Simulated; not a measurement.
# CoNLi, B3LYP: a self-consistent calculation at fixed positions

Program: an electronic-structure code (development build), plane waves with its own PAW datasets. The cell is a known structure type with other elements put in, at an estimated volume. It was generated, and needn't be a real material.

## Input

Lengths are in Å, energies in eV and positions fractional. Keys for the starting density, mixing and convergence are left out.

```yaml
crystal:
  lattice:
    - [1.884248, 3.26361, 0.0]
    - [-1.884248, 3.26361, 0.0]
    - [0.0, 0.0, 3.549888]
  atoms:
    - { symbol: Co, position: [0.6667, 0.6666, 0.0], spin: 3.0 }
    - { symbol: "N", position: [0.6667, 0.6666, 0.5] }
    - { symbol: Li, position: [0.0, 0.0, 0.5] }
kpoints:
  mp_grid: { grid: [6, 6, 5], shift: [0, 0, 0] }
magnetization:
  spin_polarized: true
scf:
  occupations: { method: fermi_dirac }
hamiltonian:
  pseudopotentials: { kind: paw }
  xc: b3lyp
basis:
  ecutwfc: 420
```

## Result

- Free energy: -5722.7990 eV per cell, -1907.5997 eV per atom (its zero depends on the PAW datasets)
- Energy extrapolated to zero smearing: -5722.7988 eV per cell
- Valence electrons: 25
- k-points at the start of the run: 39
- Spin: collinear
- Total spin moment of the cell: about 3.0 μB

Electrons near each atom are the smooth valence density's integral over a sphere (radii in Å: Co 1.39, N 1.02, Li 1.40). The spheres may overlap, only waves up to 11 Å⁻¹ are summed, and the values aren't ionic charges. The spin moments are the program's own, from other spheres that don't overlap.

| Atom | Electrons | Spin moment, μB |
|---|---|---|
| Co 1 | 17.07 | 2.29 |
| N 2 | 5.02 | 0.29 |
| Li 3 | 2.94 | 0.01 |

Long-wave Fourier components of the smooth valence density, as its integral over the cell times exp(-iG·r), in electrons:

| h k l | d, Å | Re | Im |
|---|---|---|---|
| 0 0 1 | 3.550 | 7.30 | 0.00 |
| 0 1 0 | 3.264 | -6.42 | 14.4 |
| 1 0 0 | 3.264 | -6.41 | 14.4 |
| 1 1 0 | 3.264 | -6.41 | -14.4 |
| 0 1 1 | 2.403 | -5.76 | 7.09 |
| 0 1 -1 | 2.403 | -5.76 | 7.09 |
| 1 0 1 | 2.403 | -5.75 | 7.09 |
| 1 0 -1 | 2.403 | -5.75 | 7.09 |
| 1 1 1 | 2.403 | -5.75 | -7.09 |
| 1 1 -1 | 2.403 | -5.75 | -7.09 |
| 1 -1 0 | 1.884 | 12.2 | -0.01 |
| 1 2 0 | 1.884 | 12.3 | 0.01 |
| 2 1 0 | 1.884 | 12.3 | 0.00 |
| 0 0 2 | 1.775 | 11.6 | 0.00 |

This state isn't known to be the ground state. A hybrid can settle in a wrong state on a partly filled d or f shell, so these values are doubtful.
